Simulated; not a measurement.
# Ge2LuOs2, r2SCAN: a self-consistent calculation at fixed positions

Program: an electronic-structure code (development build), plane waves with its own PAW datasets. The cell is a known structure type with other elements put in, then strained and with its atoms displaced. It was generated, and needn't be a real material.

## Input

Lengths are in Å, energies in eV and positions fractional. Keys for the starting density, mixing and convergence are left out.

```yaml
crystal:
  lattice:
    - [0.031411, 4.205556, 0.007033]
    - [4.207339, 0.031411, 0.010119]
    - [2.10757, 2.110278, -4.853049]
  atoms:
    - { symbol: Ge, position: [0.369807, 0.400174, 0.236664] }
    - { symbol: Ge, position: [0.6055, 0.619441, 0.756672] }
    - { symbol: Lu, position: [0.016958, 0.005136, 0.028847] }
    - { symbol: Os, position: [0.747954, 0.258754, 0.484635] }
    - { symbol: Os, position: [0.263422, 0.7549, 0.508347] }
kpoints:
  mp_grid: { grid: [5, 5, 4], shift: [0.0, 0.0, 0.0] }
magnetization:
  spin_polarized: false
scf:
  occupations: { method: fermi_dirac }
  lower_state_search: "off"
hamiltonian:
  pseudopotentials: { kind: paw }
  xc: r2scan
basis:
  ecutwfc: 500
```

## Result

- Free energy: -46146.2426 eV per cell, -9229.2485 eV per atom (its zero depends on the PAW datasets)
- Energy extrapolated to zero smearing: -46146.1961 eV per cell
- Valence electrons: 85
- k-points at the start of the run: 51
- Spin: not polarised

Electrons near each atom are the smooth valence density's integral over a sphere (radii in Å: Ge 1.40, Lu 1.40, Os 1.40). The spheres may overlap, only waves up to 11 Å⁻¹ are summed, and the values aren't ionic charges.

| Atom | Electrons |
|---|---|
| Ge 1 | 13.74 |
| Ge 2 | 13.74 |
| Lu 3 | 22.81 |
| Os 4 | 15.13 |
| Os 5 | 15.13 |

Long-wave Fourier components of the smooth valence density, as its integral over the cell times exp(-iG·r), in electrons:

| h k l | d, Å | Re | Im |
|---|---|---|---|
| 0 0 1 | 4.862 | -3.33 | -4.36 |
| 0 1 0 | 3.868 | 2.24 | 0.43 |
| 1 0 0 | 3.864 | 2.11 | -3.29 |
| 1 0 1 | 3.855 | 5.74 | -7.13 |
| 0 1 1 | 3.854 | 2.60 | -3.49 |
| 1 1 1 | 2.997 | 17.4 | -3.67 |
| 1 -1 0 | 2.952 | 18.0 | 1.29 |
| 0 1 -1 | 2.573 | 26.9 | 1.37 |
| 1 0 -1 | 2.571 | 26.1 | 1.81 |
| 1 0 2 | 2.563 | 22.1 | -5.68 |
| 0 1 2 | 2.562 | 28.4 | -6.18 |
| 1 1 0 | 2.558 | 32.9 | -3.32 |
| 1 1 2 | 2.544 | 28.0 | -7.94 |
| 1 -1 1 | 2.525 | 31.5 | -3.13 |

This state isn't known to be the ground state.
